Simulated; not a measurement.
# Np2O4, PBE +U: a self-consistent calculation at fixed positions

Program: an electronic-structure code (development build), plane waves with its own PAW datasets. The cell is a known structure type with other elements put in, at an estimated volume. It was generated, and needn't be a real material.

## Input

Lengths are in Å, energies in eV and positions fractional. Keys for the starting density, mixing and convergence are left out.

```yaml
crystal:
  lattice:
    - [2.71937842, 2.71937842, 0.0]
    - [-2.71937842, 2.71937842, 0.0]
    - [0.0, 0.0, 5.43875685]
  atoms:
    - { symbol: Np, position: [0.0, 0.0, 0.0], spin: 3.0 }
    - { symbol: Np, position: [0.5, 0.5, 0.5], spin: 3.0 }
    - { symbol: O, position: [0.5, 0.0, 0.25] }
    - { symbol: O, position: [0.0, 0.5, 0.75] }
    - { symbol: O, position: [0.5, 0.0, 0.75] }
    - { symbol: O, position: [0.0, 0.5, 0.25] }
kpoints:
  mp_grid: { grid: [5, 5, 4], shift: [0.0, 0.0, 0.0] }
magnetization:
  spin_polarized: true
scf:
  occupations: { method: fermi_dirac, width: 0.0464 }
hamiltonian:
  pseudopotentials: { kind: paw }
  xc: pbe
  hubbard:
    projectors: all-electron-ortho-atomic
    sites: [{ species: Np, l: f, u_eff: 4.87 }]
basis:
  ecutwfc: 420
```

## Result

- Free energy: -31404.1933 eV per cell, -5234.0322 eV per atom (its zero depends on the PAW datasets)
- Energy extrapolated to zero smearing: -31404.1933 eV per cell
- Valence electrons: 54
- k-points at the start of the run: 51 (the crystal's symmetry wasn't imposed)
- Spin: collinear
- Total spin moment of the cell: about 6.0 μB

Electrons near each atom are the smooth valence density's integral over a sphere (radii in Å: Np 1.40, O 0.95). The spheres may overlap, only waves up to 11 Å⁻¹ are summed, and the values aren't ionic charges. The spin moments are the program's own, from other spheres that don't overlap.

| Atom | Electrons | Spin moment, μB |
|---|---|---|
| Np 1 | 12.01 | 2.70 |
| Np 2 | 12.01 | 2.70 |
| O 3 | 5.76 | -0.02 |
| O 4 | 5.76 | -0.02 |
| O 5 | 5.76 | -0.02 |
| O 6 | 5.76 | -0.02 |

Long-wave Fourier components of the smooth valence density, as the integral over the cell of the density times exp(-iG·r), in electrons:

| h k l | d, Å | Re | Im |
|---|---|---|---|
| 0 1 1 | 3.140 | 13.8 | 0.00 |
| 0 1 -1 | 3.140 | 13.8 | 0.00 |
| 1 0 1 | 3.140 | 13.8 | 0.00 |
| 1 0 -1 | 3.140 | 13.8 | 0.00 |
| 0 0 2 | 2.719 | -5.94 | 0.00 |
| 1 1 0 | 2.719 | -5.94 | 0.00 |
| 1 -1 0 | 2.719 | -5.94 | 0.00 |
| 1 1 2 | 1.923 | 16.6 | 0.00 |
| 1 1 -2 | 1.923 | 16.6 | 0.00 |
| 1 -1 2 | 1.923 | 16.6 | 0.00 |
| 1 -1 -2 | 1.923 | 16.6 | 0.00 |
| 0 2 0 | 1.923 | 16.6 | 0.00 |
| 2 0 0 | 1.923 | 16.6 | 0.00 |
| 0 1 3 | 1.640 | 2.72 | 0.00 |

This state isn't known to be the ground state. An open f shell has many self-consistent states, and a run often ends in a higher one.
